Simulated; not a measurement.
# Ga4Hf4, PBE with spin-orbit coupling: a self-consistent calculation at fixed positions

Program: an electronic-structure code (development build), plane waves with its own PAW datasets. The cell is a known structure type with other elements put in, then strained and with its atoms displaced. It was generated, and needn't be a real material.

## Input

Lengths are in Å, energies in eV and positions fractional. Keys for the starting density, mixing and convergence are left out.

```yaml
crystal:
  lattice:
    - [5.375642, -0.009696, -0.006366]
    - [-0.009696, 5.376561, -0.000237]
    - [-0.006366, -0.000237, 5.416904]
  atoms:
    - { symbol: Ga, position: [0.853748, 0.796255, 0.842007] }
    - { symbol: Ga, position: [0.661228, 0.180376, 0.40637] }
    - { symbol: Ga, position: [0.376016, 0.650437, 0.212339] }
    - { symbol: Ga, position: [0.112472, 0.338785, 0.629119] }
    - { symbol: Hf, position: [0.155713, 0.161231, 0.192632] }
    - { symbol: Hf, position: [0.355468, 0.868907, 0.655519] }
    - { symbol: Hf, position: [0.626411, 0.374648, 0.823347] }
    - { symbol: Hf, position: [0.85614, 0.606397, 0.340874] }
kpoints:
  mp_grid: { grid: [4, 4, 4], shift: [0.5, 0.0, 0.0] }
magnetization:
  noncollinear: true
  spin_orbit: true
scf:
  occupations: { method: fermi_dirac }
hamiltonian:
  pseudopotentials: { kind: paw_fr }
  xc: pbe
basis:
  ecutwfc: 420
```

## Result

- Free energy: -78092.2595 eV per cell, -9761.5324 eV per atom (its zero depends on the PAW datasets)
- Energy extrapolated to zero smearing: -78092.1326 eV per cell
- Valence electrons: 156
- k-points at the start of the run: 32
- Spin: spinor wavefunctions, with every site's spin moment under 0.01 μB

Electrons near each atom are the smooth valence density's integral over a sphere (radii in Å: Ga 1.40, Hf 1.40). The spheres may overlap, only waves up to 11 Å⁻¹ are summed, and the values aren't ionic charges.

| Atom | Electrons |
|---|---|
| Ga 1 | 12.13 |
| Ga 2 | 12.37 |
| Ga 3 | 12.20 |
| Ga 4 | 12.34 |
| Hf 5 | 23.95 |
| Hf 6 | 23.97 |
| Hf 7 | 24.06 |
| Hf 8 | 24.16 |

Long-wave Fourier components of the smooth valence density, as its integral over the cell times exp(-iG·r), in electrons:

| h k l | d, Å | Re | Im |
|---|---|---|---|
| 0 0 1 | 5.417 | -15.4 | -0.78 |
| 0 1 0 | 5.377 | -11.0 | -4.41 |
| 1 0 0 | 5.376 | -1.69 | 0.71 |
| 1 0 -1 | 3.820 | 4.93 | 23.5 |
| 0 1 -1 | 3.816 | 2.50 | -9.97 |
| 0 1 1 | 3.816 | -5.22 | -2.16 |
| 1 0 1 | 3.811 | -7.41 | -21.6 |
| 1 -1 0 | 3.808 | -0.81 | -25.5 |
| 1 1 0 | 3.795 | -4.57 | -30.6 |
| 1 -1 -1 | 3.118 | 20.0 | 14.4 |
| 1 -1 1 | 3.113 | 34.5 | -18.8 |
| 1 1 -1 | 3.111 | 19.6 | -11.2 |
| 1 1 1 | 3.105 | 8.60 | 22.4 |
| 0 0 2 | 2.708 | -42.7 | 5.24 |

This state isn't known to be the ground state.
